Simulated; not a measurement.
# Ge2Ag2La2, a composed functional: a self-consistent calculation at fixed positions

Program: an electronic-structure code (development build), plane waves with its own PAW datasets. The cell is strained, with displaced atoms. It was generated, and needn't be a real material.

## Input

Lengths are in Å, energies in eV and positions fractional. Keys for the starting density, mixing and convergence are left out.

```yaml
crystal:
  lattice:
    - [2.230837, 3.980399, -0.005092]
    - [-2.338095, 4.042325, 0.008877]
    - [-0.024199, 0.003786, 8.105478]
  atoms:
    - { symbol: Ge, position: [0.36246, 0.30876, 0.47038] }
    - { symbol: Ge, position: [0.666897, 0.641912, 0.949948] }
    - { symbol: Ag, position: [0.304712, 0.305598, 0.008053] }
    - { symbol: Ag, position: [0.680123, 0.628723, 0.492899] }
    - { symbol: La, position: [0.982382, 0.995724, 0.251137] }
    - { symbol: La, position: [0.001508, 0.026694, 0.750269] }
kpoints:
  mp_grid: { grid: [3, 3, 1], shift: [0, 0, 0] }
magnetization:
  spin_polarized: false
scf:
  occupations: { method: fermi_dirac, width: 0.0437 }
hamiltonian:
  pseudopotentials: { kind: paw }
  xc:
    exchange: pbe
    correlation: pbe
    exx: [{ coeff: 0.259, omega: 1.007 }, { coeff: 0.111 }]
basis:
  ecutwfc: 420
```

## Result

The hybrid ran on the mesh above. Its free energy and density were then corrected to a 5×5×3 mesh, by adding the change that a PBE run showed between the two meshes.

- Free energy: -36290.0080 eV per cell, -6048.3347 eV per atom (its zero depends on the PAW datasets)
- Valence electrons: 88
- k-points at the start of the run: 5
- Spin: not polarised

Electrons near each atom are the smooth valence density's integral over a sphere (radii in Å: Ge 1.40, Ag 1.40, La 1.40). The spheres may overlap, only waves up to 11 Å⁻¹ are summed, and the values aren't ionic charges.

| Atom | Electrons |
|---|---|
| Ge 1 | 12.98 |
| Ge 2 | 12.98 |
| Ag 3 | 18.19 |
| Ag 4 | 18.21 |
| La 5 | 8.11 |
| La 6 | 8.14 |

Long-wave Fourier components of the smooth valence density, as the integral over the cell of the density times exp(-iG·r), in electrons:

| h k l | d, Å | Re | Im |
|---|---|---|---|
| 0 0 1 | 8.105 | -0.47 | -0.05 |
| 0 0 2 | 4.053 | 37.5 | 10.7 |
| 0 1 0 | 4.016 | -14.9 | -5.85 |
| 1 1 0 | 4.010 | -14.7 | -5.24 |
| 1 0 0 | 3.924 | -12.6 | 1.22 |
| 0 1 1 | 3.607 | -1.37 | -6.63 |
| 1 1 1 | 3.595 | 1.90 | 4.01 |
| 1 1 -1 | 3.593 | -10.8 | 2.96 |
| 0 1 -1 | 3.590 | 6.00 | -5.04 |
| 1 0 -1 | 3.538 | 6.82 | -9.48 |
| 1 0 1 | 3.525 | -0.93 | -9.06 |
| 0 1 2 | 2.861 | -30.6 | -9.38 |
| 1 1 2 | 2.852 | -23.7 | -5.81 |
| 1 1 -2 | 2.849 | -31.5 | 0.16 |

This state isn't known to be the ground state.
